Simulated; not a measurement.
# SrY2Bi2, a composed functional: a self-consistent calculation at fixed positions

Program: an electronic-structure code (development build), plane waves with its own PAW datasets. The cell is a known structure type with other elements put in, then strained and with its atoms displaced. It was generated, and needn't be a real material.

## Input

Lengths are in Å, energies in eV and positions fractional. Keys for the starting density, mixing and convergence are left out.

```yaml
crystal:
  lattice:
    - [2.459102, 4.237681, -0.015103]
    - [-2.436365, 4.224554, -0.036288]
    - [0.03519, -0.049285, 8.043993]
  atoms:
    - { symbol: Sr, position: [0.015936, 0.955875, 0.02178] }
    - { symbol: "Y", position: [0.387051, 0.235027, 0.610712] }
    - { symbol: "Y", position: [0.707404, 0.627309, 0.367148] }
    - { symbol: Bi, position: [0.258226, 0.361102, 0.205669] }
    - { symbol: Bi, position: [0.651956, 0.633226, 0.684027] }
kpoints:
  mp_grid: { grid: [3, 3, 1], shift: [0, 0, 0] }
magnetization:
  spin_polarized: false
scf:
  occupations: { method: gaussian, width: 0.0165 }
hamiltonian:
  pseudopotentials: { kind: paw }
  xc: { preset: r2scan0, exx: 0.161 }
basis:
  ecutwfc: 500
```

## Result

The hybrid ran on the mesh above. Its free energy and density were then corrected to a 4×4×3 mesh, by adding the change that an r2SCAN run showed between the two meshes.

- Free energy: -36093.5395 eV per cell, -7218.7079 eV per atom (its zero depends on the PAW datasets)
- Valence electrons: 62
- k-points at the start of the run: 5
- Spin: not polarised

Electrons near each atom are the smooth valence density's integral over a sphere (radii in Å: Sr 1.40, Y 1.40, Bi 1.40). The spheres may overlap, only waves up to 11 Å⁻¹ are summed, and the values aren't ionic charges.

| Atom | Electrons |
|---|---|
| Sr 1 | 8.04 |
| Y 2 | 9.00 |
| Y 3 | 9.10 |
| Bi 4 | 13.22 |
| Bi 5 | 13.37 |

Long-wave Fourier components of the smooth valence density, as its integral over the cell times exp(-iG·r), in electrons:

| h k l | d, Å | Re | Im |
|---|---|---|---|
| 0 0 1 | 8.043 | -7.11 | -2.86 |
| 1 0 0 | 4.247 | -7.71 | -0.24 |
| 1 1 0 | 4.231 | -12.7 | -3.24 |
| 0 1 0 | 4.227 | -12.2 | -0.47 |
| 0 0 2 | 4.022 | -9.20 | -14.7 |
| 1 1 -1 | 3.763 | 1.91 | 3.39 |
| 0 1 -1 | 3.763 | 15.1 | -4.68 |
| 1 0 1 | 3.758 | 3.16 | -15.0 |
| 1 0 -1 | 3.754 | 22.2 | -0.06 |
| 1 1 1 | 3.726 | 18.5 | 10.5 |
| 0 1 1 | 3.721 | 2.68 | 1.38 |
| 0 1 -2 | 2.934 | 19.6 | -0.26 |
| 1 1 -2 | 2.933 | 4.54 | -1.66 |
| 1 0 2 | 2.922 | -0.67 | 5.66 |

This state isn't known to be the ground state.
